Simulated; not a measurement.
# F6Cs2BrAuK3, r2SCAN: a self-consistent calculation at fixed positions

Program: an electronic-structure code (development build), plane waves with its own PAW datasets. The cell is a stack of two films. It was generated, and needn't be a real material.

## Input

Lengths are in Å, energies in eV and positions fractional. Keys for the starting density, mixing and convergence are left out.

```yaml
crystal:
  lattice:
    - [5.521413, 0.071414, -0.041372]
    - [-0.227315, 5.461455, 0.01436]
    - [-0.084468, 0.024829, 11.261671]
  atoms:
    - { symbol: F, position: [0.139817, 0.700857, 0.366111] }
    - { symbol: F, position: [0.437444, 0.852615, 0.23487] }
    - { symbol: F, position: [0.102021, 0.126092, 0.27143] }
    - { symbol: F, position: [0.516371, 0.335081, 0.322489] }
    - { symbol: F, position: [0.37873, 0.309964, 0.06798] }
    - { symbol: F, position: [0.779852, 0.022619, 0.025974] }
    - { symbol: Cs, position: [0.924797, 0.587425, 0.15083] }
    - { symbol: Br, position: [0.342364, 0.013985, 0.365818] }
    - { symbol: Cs, position: [0.779977, 0.27349, 0.863704] }
    - { symbol: Au, position: [0.285137, 0.807645, 0.569572] }
    - { symbol: K, position: [0.826414, 0.773996, 0.58729] }
    - { symbol: K, position: [0.29653, 0.290876, 0.581451] }
    - { symbol: K, position: [0.290457, 0.819643, 0.860097] }
kpoints:
  mp_grid: { grid: [3, 4, 2], shift: [0.0, 0.5, 0.0] }
magnetization:
  spin_polarized: false
scf:
  occupations: { method: fermi_dirac, width: 0.0432 }
  lower_state_search: "off"
hamiltonian:
  pseudopotentials: { kind: paw }
  xc: r2scan
total_charge: -1
basis:
  ecutwfc: 500
```

## Result

- Free energy: -36803.7483 eV per cell, -2831.0576 eV per atom (its zero depends on the PAW datasets)
- Energy extrapolated to zero smearing: -36803.7424 eV per cell
- Valence electrons: 114
- k-points at the start of the run: 12
- Spin: not polarised

Electrons near each atom are the smooth valence density's integral over a sphere (radii in Å: F 0.96, Cs 1.40, Br 1.40, Au 1.40, K 1.40). The spheres may overlap, only waves up to 11 Å⁻¹ are summed, and the values aren't ionic charges.

| Atom | Electrons |
|---|---|
| F 1 | 6.70 |
| F 2 | 6.74 |
| F 3 | 6.75 |
| F 4 | 6.65 |
| F 5 | 6.64 |
| F 6 | 6.72 |
| Cs 7 | 6.71 |
| Br 8 | 6.97 |
| Cs 9 | 6.77 |
| Au 10 | 18.08 |
| K 11 | 8.00 |
| K 12 | 8.03 |
| K 13 | 7.83 |

Long-wave Fourier components of the smooth valence density, as its integral over the cell times exp(-iG·r), in electrons:

| h k l | d, Å | Re | Im |
|---|---|---|---|
| 0 0 1 | 11.261 | -14.7 | -11.9 |
| 0 0 2 | 5.630 | 5.86 | -8.14 |
| 1 0 0 | 5.519 | -7.21 | -27.9 |
| 0 1 0 | 5.464 | 14.3 | 12.5 |
| 1 0 -1 | 4.985 | 5.64 | 22.0 |
| 1 0 1 | 4.927 | -1.22 | 25.6 |
| 0 1 1 | 4.925 | -10.2 | -18.2 |
| 0 1 -1 | 4.907 | 5.24 | -18.5 |
| 1 0 -2 | 3.971 | 0.72 | 0.21 |
| 1 -1 0 | 3.940 | -13.3 | -12.5 |
| 0 1 2 | 3.930 | 10.5 | 6.20 |
| 1 0 2 | 3.913 | -1.60 | -1.25 |
| 0 1 -2 | 3.912 | -5.85 | 2.49 |
| 1 1 0 | 3.829 | 9.59 | 0.92 |

This state isn't known to be the ground state.
